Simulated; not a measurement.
# WFeBa2O6, a composed functional: a self-consistent calculation at fixed positions

Program: an electronic-structure code (development build), plane waves with its own PAW datasets. The cell is strained, with displaced atoms. It was generated, and needn't be a real material.

## Input

Lengths are in Å, energies in eV and positions fractional. Keys for the starting density, mixing and convergence are left out.

```yaml
crystal:
  lattice:
    - [-2.751518, 2.917604, 4.074937]
    - [2.921695, -2.896969, 4.180853]
    - [2.76588, 2.911331, -4.060322]
  atoms:
    - { symbol: W, position: [0.006435, 0.026352, 0.010221] }
    - { symbol: Fe, position: [0.525277, 0.483516, 0.004533] }
    - { symbol: Ba, position: [0.762971, 0.26831, 0.496327] }
    - { symbol: Ba, position: [0.261954, 0.762284, 0.515871] }
    - { symbol: O, position: [0.261236, 0.272194, 0.514548] }
    - { symbol: O, position: [0.261916, 0.762498, 0.011399] }
    - { symbol: O, position: [0.744393, 0.783828, 0.519653] }
    - { symbol: O, position: [0.76457, 0.254687, 0.015435] }
    - { symbol: O, position: [0.230058, 0.236497, 0.997403] }
    - { symbol: O, position: [0.765148, 0.78222, 0.015885] }
kpoints:
  mp_grid: { grid: [2, 2, 3], shift: [0, 0, 0] }
magnetization:
  spin_polarized: false
scf:
  occupations: { method: fermi_dirac }
hamiltonian:
  pseudopotentials: { kind: paw }
  xc:
    exchange: pbe
    correlation: pbe
    exx: [{ coeff: 0.16, omega: 0.402 }, { coeff: 0.088 }]
basis:
  ecutwfc: 420
```

## Result

The hybrid ran on the mesh above. Its free energy and density were then corrected to a 4×4×5 mesh, by adding the change that a PBE run showed between the two meshes.

- Free energy: -30179.2877 eV per cell, -3017.9288 eV per atom (its zero depends on the PAW datasets)
- Valence electrons: 86
- k-points at the start of the run: 8
- Spin: not polarised

Electrons near each atom are the smooth valence density's integral over a sphere (radii in Å: W 1.40, Fe 1.40, Ba 1.40, O 0.95). The spheres may overlap, only waves up to 11 Å⁻¹ are summed, and the values aren't ionic charges.

| Atom | Electrons |
|---|---|
| W 1 | 13.02 |
| Fe 2 | 15.72 |
| Ba 3 | 7.39 |
| Ba 4 | 7.38 |
| O 5 | 5.69 |
| O 6 | 5.64 |
| O 7 | 5.69 |
| O 8 | 5.80 |
| O 9 | 5.78 |
| O 10 | 5.68 |

Long-wave Fourier components of the smooth valence density, as its integral over the cell times exp(-iG·r), in electrons:

| h k l | d, Å | Re | Im |
|---|---|---|---|
| 0 1 0 | 4.775 | -1.49 | -3.12 |
| 1 0 0 | 4.771 | -2.51 | 1.75 |
| 0 1 -1 | 4.750 | -1.26 | -2.72 |
| 1 0 -1 | 4.592 | -2.90 | 2.12 |
| 1 1 -1 | 4.125 | 22.2 | -1.64 |
| 0 0 1 | 4.079 | 22.0 | -0.74 |
| 1 -1 0 | 4.060 | 21.2 | 0.31 |
| 1 1 0 | 2.950 | 16.0 | -2.31 |
| 0 2 -1 | 2.933 | 15.1 | -1.48 |
| 1 -1 1 | 2.914 | 15.2 | -2.07 |
| 2 0 -1 | 2.856 | 14.7 | -3.29 |
| 1 1 -2 | 2.853 | 15.1 | -1.37 |
| 1 -1 -1 | 2.842 | 14.9 | -2.73 |
| 1 2 -1 | 2.517 | -6.52 | -2.59 |

This state isn't known to be the ground state.
